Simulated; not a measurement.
# PtK2Cl6, PBE: a self-consistent calculation at fixed positions

Program: an electronic-structure code (development build), plane waves with its own PAW datasets. The cell is strained, with displaced atoms. It was generated, and needn't be a real material.

## Input

Lengths are in Å, energies in eV and positions fractional. Keys for the starting density, mixing and convergence are left out.

```yaml
crystal:
  lattice:
    - [0.011571, 4.99109, 5.091211]
    - [4.674287, 0.170096, 4.932685]
    - [4.829603, 4.987881, 0.01478]
  atoms:
    - { symbol: Pt, position: [0.008559, 0.003763, 0.953275] }
    - { symbol: K, position: [0.273291, 0.225353, 0.27281] }
    - { symbol: K, position: [0.726761, 0.799567, 0.734014] }
    - { symbol: Cl, position: [0.752273, 0.226976, 0.246865] }
    - { symbol: Cl, position: [0.244419, 0.754519, 0.223614] }
    - { symbol: Cl, position: [0.220606, 0.801495, 0.760808] }
    - { symbol: Cl, position: [0.729192, 0.23348, 0.780628] }
    - { symbol: Cl, position: [0.226037, 0.251595, 0.758823] }
    - { symbol: Cl, position: [0.772558, 0.728368, 0.245967] }
kpoints:
  mp_grid: { grid: [3, 4, 3], shift: [0.0, 0.0, 0.0] }
magnetization:
  spin_polarized: false
scf:
  occupations: { method: fermi_dirac }
  lower_state_search: "off"
hamiltonian:
  pseudopotentials: { kind: paw }
  xc: pbe
basis:
  ecutwfc: 420
```

## Result

- Free energy: -22083.2406 eV per cell, -2453.6934 eV per atom (its zero depends on the PAW datasets)
- Energy extrapolated to zero smearing: -22083.2350 eV per cell
- Valence electrons: 78
- k-points at the start of the run: 19
- Spin: not polarised

Electrons near each atom are the smooth valence density's integral over a sphere (radii in Å: Pt 1.40, K 1.40, Cl 1.28). The spheres may overlap, only waves up to 11 Å⁻¹ are summed, and the values aren't ionic charges.

| Atom | Electrons |
|---|---|
| Pt 1 | 17.62 |
| K 2 | 7.80 |
| K 3 | 7.80 |
| Cl 4 | 6.22 |
| Cl 5 | 6.16 |
| Cl 6 | 7.01 |
| Cl 7 | 6.28 |
| Cl 8 | 6.21 |
| Cl 9 | 6.13 |

Long-wave Fourier components of the smooth valence density, as the integral over the cell of the density times exp(-iG·r), in electrons:

| h k l | d, Å | Re | Im |
|---|---|---|---|
| 1 1 1 | 5.709 | 18.6 | 3.16 |
| 0 0 1 | 5.693 | 15.9 | 4.19 |
| 1 0 0 | 5.687 | 15.4 | -0.66 |
| 0 1 0 | 5.451 | 20.9 | -0.87 |
| 1 1 0 | 5.000 | 11.5 | 0.48 |
| 1 0 1 | 4.900 | 11.6 | 3.54 |
| 0 1 1 | 4.742 | 11.2 | 7.12 |
| 2 1 1 | 3.564 | 14.9 | -0.79 |
| 1 0 -1 | 3.494 | 14.1 | -4.20 |
| 1 1 2 | 3.470 | 13.5 | 4.50 |
| 0 1 -1 | 3.439 | 13.6 | -5.95 |
| 1 2 1 | 3.390 | 14.7 | 1.44 |
| 1 -1 0 | 3.349 | 14.0 | -1.71 |
| 2 1 0 | 3.041 | 8.42 | -1.82 |

This state isn't known to be the ground state.
